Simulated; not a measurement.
# CsFe2Sb2, a composed functional: a self-consistent calculation at fixed positions

Program: an electronic-structure code (development build), plane waves with its own PAW datasets. The cell is disordered. It was generated, and needn't be a real material.

## Input

Lengths are in Å, energies in eV and positions fractional. Keys for the starting density, mixing and convergence are left out.

```yaml
crystal:
  lattice:
    - [5.315408, 0.477033, 0.326012]
    - [0.292891, 5.841352, 0.479295]
    - [-1.226599, -0.3143, 4.109733]
  atoms:
    - { symbol: Cs, position: [0.912108, 0.072342, 0.679061] }
    - { symbol: Fe, position: [0.425421, 0.400689, 0.842569] }
    - { symbol: Fe, position: [0.420839, 0.77406, 0.521583] }
    - { symbol: Sb, position: [0.707855, 0.713356, 0.108979] }
    - { symbol: Sb, position: [0.142439, 0.417491, 0.256885] }
kpoints:
  mp_grid: { grid: [4, 3, 4], shift: [0.5, 0.0, 0.5] }
magnetization:
  spin_polarized: false
scf:
  occupations: { method: fermi_dirac, width: 0.0167 }
  lower_state_search: "off"
hamiltonian:
  pseudopotentials: { kind: paw }
  xc: { exchange: { rpw86: 0.54, b88: 0.46 }, correlation: pbesol }
basis:
  ecutwfc: 420
```

## Result

- Free energy: -27782.6910 eV per cell, -5556.5382 eV per atom (its zero depends on the PAW datasets)
- Energy extrapolated to zero smearing: -27782.6847 eV per cell
- Valence electrons: 71
- k-points at the start of the run: 24
- Spin: not polarised

Electrons near each atom are the smooth valence density's integral over a sphere (radii in Å: Cs 1.40, Fe 1.40, Sb 1.40). The spheres may overlap, only waves up to 11 Å⁻¹ are summed, and the values aren't ionic charges.

| Atom | Electrons |
|---|---|
| Cs 1 | 6.78 |
| Fe 2 | 15.51 |
| Fe 3 | 15.43 |
| Sb 4 | 13.31 |
| Sb 5 | 13.27 |

Long-wave Fourier components of the smooth valence density, as its integral over the cell times exp(-iG·r), in electrons:

| h k l | d, Å | Re | Im |
|---|---|---|---|
| 0 1 0 | 5.806 | -17.8 | 9.14 |
| 1 0 0 | 5.146 | -15.5 | -7.75 |
| 0 0 1 | 4.182 | 0.12 | -0.69 |
| 1 1 0 | 4.163 | -4.63 | -1.42 |
| 1 0 -1 | 3.694 | -0.98 | 22.4 |
| 1 -1 0 | 3.600 | 15.7 | 22.1 |
| 0 1 1 | 3.435 | -3.11 | -2.70 |
| 0 1 -1 | 3.353 | -16.8 | -12.3 |
| 1 1 -1 | 3.239 | -1.51 | -9.06 |
| 1 -1 -1 | 3.007 | 12.4 | -17.0 |
| 1 0 1 | 2.929 | 3.55 | -2.97 |
| 0 2 0 | 2.903 | -8.80 | 15.4 |
| 1 1 1 | 2.727 | -13.4 | 31.0 |
| 1 2 0 | 2.702 | 27.5 | -14.2 |

This state isn't known to be the ground state.
